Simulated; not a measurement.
# Au2Se8Cu2, PBE: a self-consistent calculation at fixed positions

Program: an electronic-structure code (development build), plane waves with its own PAW datasets. The cell is disordered. It was generated, and needn't be a real material.

## Input

Lengths are in Å, energies in eV and positions fractional. Keys for the starting density, mixing and convergence are left out.

```yaml
crystal:
  lattice:
    - [6.774375, -0.426876, -0.277724]
    - [-0.022897, 6.580994, -1.256711]
    - [0.044209, -0.373818, 6.618603]
  atoms:
    - { symbol: Au, position: [0.766703, 0.231612, 0.282005] }
    - { symbol: Au, position: [0.386065, 0.449943, 0.388012] }
    - { symbol: Se, position: [0.924405, 0.705064, 0.979952] }
    - { symbol: Se, position: [0.488066, 0.102827, 0.921922] }
    - { symbol: Se, position: [0.053131, 0.353814, 0.637468] }
    - { symbol: Se, position: [0.244291, 0.759036, 0.743284] }
    - { symbol: Se, position: [0.111948, 0.257496, 0.027942] }
    - { symbol: Se, position: [0.012937, 0.661123, 0.377632] }
    - { symbol: Cu, position: [0.528559, 0.522557, 0.892058] }
    - { symbol: Cu, position: [0.847615, 0.978033, 0.706054] }
    - { symbol: Se, position: [0.32066, 0.040049, 0.487562] }
    - { symbol: Se, position: [0.636218, 0.804981, 0.300421] }
kpoints:
  mp_grid: { grid: [3, 3, 3], shift: [0.0, 0.0, 0.5] }
magnetization:
  spin_polarized: false
scf:
  occupations: { method: fermi_dirac }
  lower_state_search: "off"
hamiltonian:
  pseudopotentials: { kind: paw }
  xc: pbe
basis:
  ecutwfc: 420
```

## Result

- Free energy: -83295.3632 eV per cell, -6941.2803 eV per atom (its zero depends on the PAW datasets)
- Energy extrapolated to zero smearing: -83295.2181 eV per cell
- Valence electrons: 204
- k-points at the start of the run: 14
- Spin: not polarised

Electrons near each atom are the smooth valence density's integral over a sphere (radii in Å: Au 1.40, Se 1.40, Cu 1.40). The spheres may overlap, only waves up to 11 Å⁻¹ are summed, and the values aren't ionic charges.

| Atom | Electrons |
|---|---|
| Au 1 | 17.58 |
| Au 2 | 17.60 |
| Se 3 | 14.70 |
| Se 4 | 14.70 |
| Se 5 | 14.68 |
| Se 6 | 14.76 |
| Se 7 | 14.67 |
| Se 8 | 14.70 |
| Cu 9 | 17.92 |
| Cu 10 | 17.96 |
| Se 11 | 14.66 |
| Se 12 | 14.67 |

Long-wave Fourier components of the smooth valence density, as its integral over the cell times exp(-iG·r), in electrons:

| h k l | d, Å | Re | Im |
|---|---|---|---|
| 1 0 0 | 6.775 | 4.15 | -2.97 |
| 0 1 0 | 6.485 | -3.99 | -1.21 |
| 0 0 1 | 6.424 | -5.22 | 7.19 |
| 0 1 -1 | 5.252 | 2.47 | -14.6 |
| 1 -1 0 | 4.850 | 6.63 | 8.99 |
| 1 0 -1 | 4.773 | -22.3 | 5.11 |
| 1 0 1 | 4.558 | 9.66 | 20.6 |
| 1 1 0 | 4.536 | -7.37 | 19.1 |
| 1 -1 1 | 4.185 | 10.5 | -5.58 |
| 1 1 -1 | 4.118 | -2.71 | -17.4 |
| 0 1 1 | 4.090 | -12.8 | 9.59 |
| 1 -1 -1 | 3.618 | 15.2 | -13.9 |
| 1 1 1 | 3.396 | -2.87 | 10.0 |
| 2 0 0 | 3.388 | 18.5 | 11.8 |

This state isn't known to be the ground state.
